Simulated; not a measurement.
# Y4Zn4As6, PBE: a self-consistent calculation at fixed positions

Program: an electronic-structure code (development build), plane waves with its own PAW datasets. The cell is a known structure type with other elements put in, then strained and with its atoms displaced. It was generated, and needn't be a real material.

## Input

Lengths are in Å, energies in eV and positions fractional. Keys for the starting density, mixing and convergence are left out.

```yaml
crystal:
  lattice:
    - [0.064076, 4.249648, 0.068332]
    - [7.976071, -2.003338, 0.106586]
    - [-1.156204, 1.95529, -9.604953]
  atoms:
    - { symbol: "Y", position: [0.293981, 0.871583, 0.335352] }
    - { symbol: "Y", position: [0.717633, 0.131414, 0.688531] }
    - { symbol: "Y", position: [0.379271, 0.741478, 0.958538] }
    - { symbol: "Y", position: [0.605195, 0.261732, 0.02862] }
    - { symbol: Zn, position: [0.044371, 0.761916, 0.668153] }
    - { symbol: Zn, position: [0.978336, 0.224503, 0.302635] }
    - { symbol: Zn, position: [0.383055, 0.466082, 0.667221] }
    - { symbol: Zn, position: [0.585182, 0.54212, 0.341386] }
    - { symbol: As, position: [0.049755, 0.048392, 0.87216] }
    - { symbol: As, position: [0.917673, 0.970555, 0.127775] }
    - { symbol: As, position: [0.149689, 0.515994, 0.212078] }
    - { symbol: As, position: [0.841884, 0.494558, 0.795966] }
    - { symbol: As, position: [0.376063, 0.219979, 0.445453] }
    - { symbol: As, position: [0.626608, 0.771605, 0.520325] }
kpoints:
  mp_grid: { grid: [5, 3, 2], shift: [0.0, 0.5, 0.5] }
magnetization:
  spin_polarized: false
scf:
  occupations: { method: fermi_dirac, width: 0.082 }
  lower_state_search: "off"
hamiltonian:
  pseudopotentials: { kind: paw }
  xc: pbe
basis:
  ecutwfc: 420
```

## Result

- Free energy: -57816.4160 eV per cell, -4129.7440 eV per atom (its zero depends on the PAW datasets)
- Energy extrapolated to zero smearing: -57816.3327 eV per cell
- Valence electrons: 182
- k-points at the start of the run: 15
- Spin: not polarised

Electrons near each atom are the smooth valence density's integral over a sphere (radii in Å: Y 1.40, Zn 1.40, As 1.40). The spheres may overlap, only waves up to 11 Å⁻¹ are summed, and the values aren't ionic charges.

| Atom | Electrons |
|---|---|
| Y 1 | 8.84 |
| Y 2 | 8.83 |
| Y 3 | 8.72 |
| Y 4 | 8.77 |
| Zn 5 | 11.16 |
| Zn 6 | 11.33 |
| Zn 7 | 11.22 |
| Zn 8 | 11.38 |
| As 9 | 14.14 |
| As 10 | 14.11 |
| As 11 | 14.18 |
| As 12 | 14.20 |
| As 13 | 14.12 |
| As 14 | 14.25 |

Long-wave Fourier components of the smooth valence density, as its integral over the cell times exp(-iG·r), in electrons:

| h k l | d, Å | Re | Im |
|---|---|---|---|
| 0 0 1 | 9.613 | -11.0 | -2.28 |
| 0 1 0 | 7.929 | -3.52 | -0.05 |
| 0 1 -1 | 6.582 | 17.6 | -3.10 |
| 0 1 1 | 5.737 | 3.29 | -6.57 |
| 0 0 2 | 4.807 | -18.8 | 6.56 |
| 0 1 -2 | 4.390 | 10.7 | 4.63 |
| 1 0 0 | 4.093 | 7.94 | -0.59 |
| 1 -1 1 | 3.992 | 6.54 | -0.63 |
| 1 0 1 | 3.983 | 13.8 | 5.11 |
| 1 -1 0 | 3.983 | 17.8 | 4.65 |
| 0 2 0 | 3.964 | 5.71 | -7.42 |
| 0 1 2 | 3.878 | 36.3 | 5.43 |
| 0 2 -1 | 3.859 | 23.9 | -2.28 |
| 1 0 -1 | 3.581 | 36.7 | 1.62 |

This state isn't known to be the ground state.
